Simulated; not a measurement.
# S2KCr, r2SCAN with spin-orbit coupling: a self-consistent calculation at fixed positions

Program: an electronic-structure code (development build), plane waves with its own PAW datasets. The cell is strained, with displaced atoms. It was generated, and needn't be a real material.

## Input

Lengths are in Å, energies in eV and positions fractional. Keys for the starting density, mixing and convergence are left out.

```yaml
crystal:
  lattice:
    - [3.676554, -0.108393, -0.046]
    - [-1.932148, 3.245132, 0.002159]
    - [-0.027097, -2.174202, 6.985342]
  atoms:
    - { symbol: S, position: [0.303715, 0.623087, 0.835518] }
    - { symbol: S, position: [0.696721, 0.469797, 0.18178] }
    - { symbol: K, position: [0.471181, 0.980578, 0.527316] }
    - { symbol: Cr, position: [0.035845, 0.042187, 0.010703], spin: 3, spin_axis: [-0.00774, -0.24959, 0.96832] }
kpoints:
  mp_grid: { grid: [6, 6, 3], shift: [0.0, 0.0, 0.0] }
magnetization:
  noncollinear: true
  spin_orbit: true
scf:
  occupations: { method: fermi_dirac }
hamiltonian:
  pseudopotentials: { kind: paw_fr }
  xc: r2scan
basis:
  ecutwfc: 500
```

## Result

- Free energy: -6739.3392 eV per cell, -1684.8348 eV per atom (its zero depends on the PAW datasets)
- Energy extrapolated to zero smearing: -6739.3392 eV per cell
- Valence electrons: 35
- k-points at the start of the run: 108
- Spin: spinor wavefunctions
- Total spin moment of the cell: about (0.0, -0.8, 2.9) μB

Electrons near each atom are the smooth valence density's integral over a sphere (radii in Å: S 1.32, K 1.40, Cr 1.40). The spheres may overlap, only waves up to 11 Å⁻¹ are summed, and the values aren't ionic charges. The spin moments are the program's own, under a smooth weight round each atom that overlaps its neighbours', so an atom can show some of a neighbour's spin and they needn't add up to the total.

| Atom | Electrons | Spin moment (x, y, z), μB |
|---|---|---|
| S 1 | 5.47 | 0.00, 0.00, 0.00 |
| S 2 | 5.49 | 0.00, 0.00, 0.01 |
| K 3 | 7.90 | 0.00, 0.00, 0.00 |
| Cr 4 | 13.36 | -0.02, -0.68, 2.64 |

Long-wave Fourier components of the smooth valence density, as the integral over the cell of the density times exp(-iG·r), in electrons:

| h k l | d, Å | Re | Im |
|---|---|---|---|
| 0 0 1 | 6.969 | 9.91 | 0.21 |
| 0 0 2 | 3.485 | 11.5 | -2.84 |
| 1 -1 0 | 3.234 | 3.54 | -0.16 |
| 0 1 -1 | 3.157 | 4.38 | -3.42 |
| 1 -1 1 | 3.103 | 9.47 | -2.14 |
| 1 0 0 | 3.056 | 2.29 | -3.05 |
| 0 1 0 | 3.036 | 9.48 | -0.44 |
| 1 0 -1 | 2.998 | 8.64 | -0.03 |
| 1 -1 -1 | 2.789 | 17.0 | 3.31 |
| 0 1 -2 | 2.738 | 16.8 | 0.19 |
| 1 0 1 | 2.635 | 15.4 | -2.55 |
| 1 -1 2 | 2.554 | 1.46 | -0.14 |
| 1 0 -2 | 2.527 | 2.44 | -3.11 |
| 0 1 1 | 2.517 | 0.75 | -1.47 |

This state isn't known to be the ground state.
